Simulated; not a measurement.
# Ce2O2Te, PBE: a self-consistent calculation at fixed positions

Program: an electronic-structure code (development build), plane waves with its own PAW datasets. The cell is a known structure type with other elements put in, then strained and with its atoms displaced. It was generated, and needn't be a real material.

## Input

Lengths are in Å, energies in eV and positions fractional. Keys for the starting density, mixing and convergence are left out.

```yaml
crystal:
  lattice:
    - [0.123598, 4.058124, -0.007576]
    - [4.289217, 0.123598, -0.186316]
    - [2.501715, 2.102868, -6.332472]
  atoms:
    - { symbol: Ce, position: [0.325947, 0.346735, 0.316375] }
    - { symbol: Ce, position: [0.655684, 0.653629, 0.677264] }
    - { symbol: O, position: [0.24993, 0.735253, 0.507753] }
    - { symbol: O, position: [0.756459, 0.241389, 0.506658] }
    - { symbol: Te, position: [0.99124, 0.989862, 0.00841] }
kpoints:
  mp_grid: { grid: [5, 5, 3], shift: [0.5, 0.5, 0.5] }
magnetization:
  spin_polarized: false
scf:
  occupations: { method: fermi_dirac }
  lower_state_search: "off"
hamiltonian:
  pseudopotentials: { kind: paw }
  xc: pbe
basis:
  ecutwfc: 420
```

## Result

- Free energy: -21274.9215 eV per cell, -4254.9843 eV per atom (its zero depends on the PAW datasets)
- Energy extrapolated to zero smearing: -21274.6434 eV per cell
- Valence electrons: 52
- k-points at the start of the run: 38
- Spin: not polarised

Electrons near each atom are the smooth valence density's integral over a sphere (radii in Å: Ce 1.40, O 0.95, Te 1.40). The spheres may overlap, only waves up to 11 Å⁻¹ are summed, and the values aren't ionic charges.

| Atom | Electrons |
|---|---|
| Ce 1 | 9.36 |
| Ce 2 | 9.41 |
| O 3 | 5.70 |
| O 4 | 5.70 |
| Te 5 | 14.18 |

Long-wave Fourier components of the smooth valence density, as the integral over the cell of the density times exp(-iG·r), in electrons:

| h k l | d, Å | Re | Im |
|---|---|---|---|
| 0 0 1 | 6.217 | -5.26 | -0.38 |
| 0 1 1 | 4.156 | 5.09 | 0.00 |
| 0 1 0 | 3.931 | 3.80 | 0.74 |
| 1 0 0 | 3.853 | 5.03 | 0.24 |
| 1 0 1 | 3.853 | 3.97 | -0.54 |
| 0 1 2 | 3.118 | 19.5 | -0.02 |
| 0 0 2 | 3.108 | 12.6 | -2.13 |
| 1 1 1 | 3.030 | 9.67 | 1.27 |
| 1 0 -1 | 2.898 | 17.5 | 1.30 |
| 1 0 2 | 2.897 | 17.8 | 0.36 |
| 1 -1 0 | 2.857 | 8.64 | 1.24 |
| 0 1 -1 | 2.848 | 17.4 | 0.89 |
| 1 1 2 | 2.795 | 14.0 | -0.56 |
| 1 1 0 | 2.658 | 13.5 | 1.26 |

This state isn't known to be the ground state. Spin polarisation was switched off, and a magnetic state may lie much lower.
